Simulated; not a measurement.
# PdSi2Ag2, a composed functional: a self-consistent calculation at fixed positions

Program: an electronic-structure code (development build), plane waves with its own PAW datasets. The cell is a known structure type with other elements put in, then strained and with its atoms displaced. It was generated, and needn't be a real material.

## Input

Lengths are in Å, energies in eV and positions fractional. Keys for the starting density, mixing and convergence are left out.

```yaml
crystal:
  lattice:
    - [0.019302, 3.149559, -0.000256]
    - [4.891688, 0.02923, 0.029236]
    - [2.423733, 1.589815, -5.172394]
  atoms:
    - { symbol: Pd, position: [0.016077, 0.004003, 0.996773] }
    - { symbol: Si, position: [0.355764, 0.855259, 0.277885] }
    - { symbol: Si, position: [0.635057, 0.135246, 0.728242] }
    - { symbol: Ag, position: [0.351241, 0.35742, 0.292227] }
    - { symbol: Ag, position: [0.65287, 0.642306, 0.715707] }
kpoints:
  mp_grid: { grid: [4, 3, 2], shift: [0, 0, 0] }
magnetization:
  spin_polarized: false
scf:
  occupations: { method: fermi_dirac, width: 0.0129 }
hamiltonian:
  pseudopotentials: { kind: paw }
  xc:
    exchange: pbe
    correlation: pbe
    exx: { coeff: 0.173, omega: 0.12 }
basis:
  ecutwfc: 420
```

## Result

The hybrid ran on the mesh above. Its free energy and density were then corrected to a 6×4×4 mesh, by adding the change that a PBE run showed between the two meshes.

- Free energy: -23428.3528 eV per cell, -4685.6706 eV per atom (its zero depends on the PAW datasets)
- Valence electrons: 64
- k-points at the start of the run: 14
- Spin: not polarised

Electrons near each atom are the smooth valence density's integral over a sphere (radii in Å: Pd 1.40, Si 1.40, Ag 1.40). The spheres may overlap, only waves up to 11 Å⁻¹ are summed, and the values aren't ionic charges.

| Atom | Electrons |
|---|---|
| Pd 1 | 18.27 |
| Si 2 | 4.10 |
| Si 3 | 4.28 |
| Ag 4 | 18.19 |
| Ag 5 | 18.18 |

Long-wave Fourier components of the smooth valence density, as its integral over the cell times exp(-iG·r), in electrons:

| h k l | d, Å | Re | Im |
|---|---|---|---|
| 0 0 1 | 5.187 | 6.77 | 0.52 |
| 0 1 0 | 4.445 | -2.04 | -0.29 |
| 0 1 1 | 4.404 | -1.41 | 0.42 |
| 1 0 1 | 3.014 | -6.14 | -0.35 |
| 1 0 0 | 3.013 | -4.45 | -1.05 |
| 0 1 -1 | 2.840 | 31.6 | -0.04 |
| 0 1 2 | 2.808 | 31.6 | -0.89 |
| 1 1 1 | 2.663 | 31.9 | -2.04 |
| 1 -1 0 | 2.634 | 31.7 | -1.11 |
| 0 0 2 | 2.593 | -10.8 | 1.47 |
| 0 2 1 | 2.446 | 31.6 | -0.75 |
| 1 1 0 | 2.375 | 3.80 | -1.11 |
| 1 1 2 | 2.363 | 5.00 | -0.54 |
| 1 -1 1 | 2.354 | 5.43 | -0.39 |

This state isn't known to be the ground state.
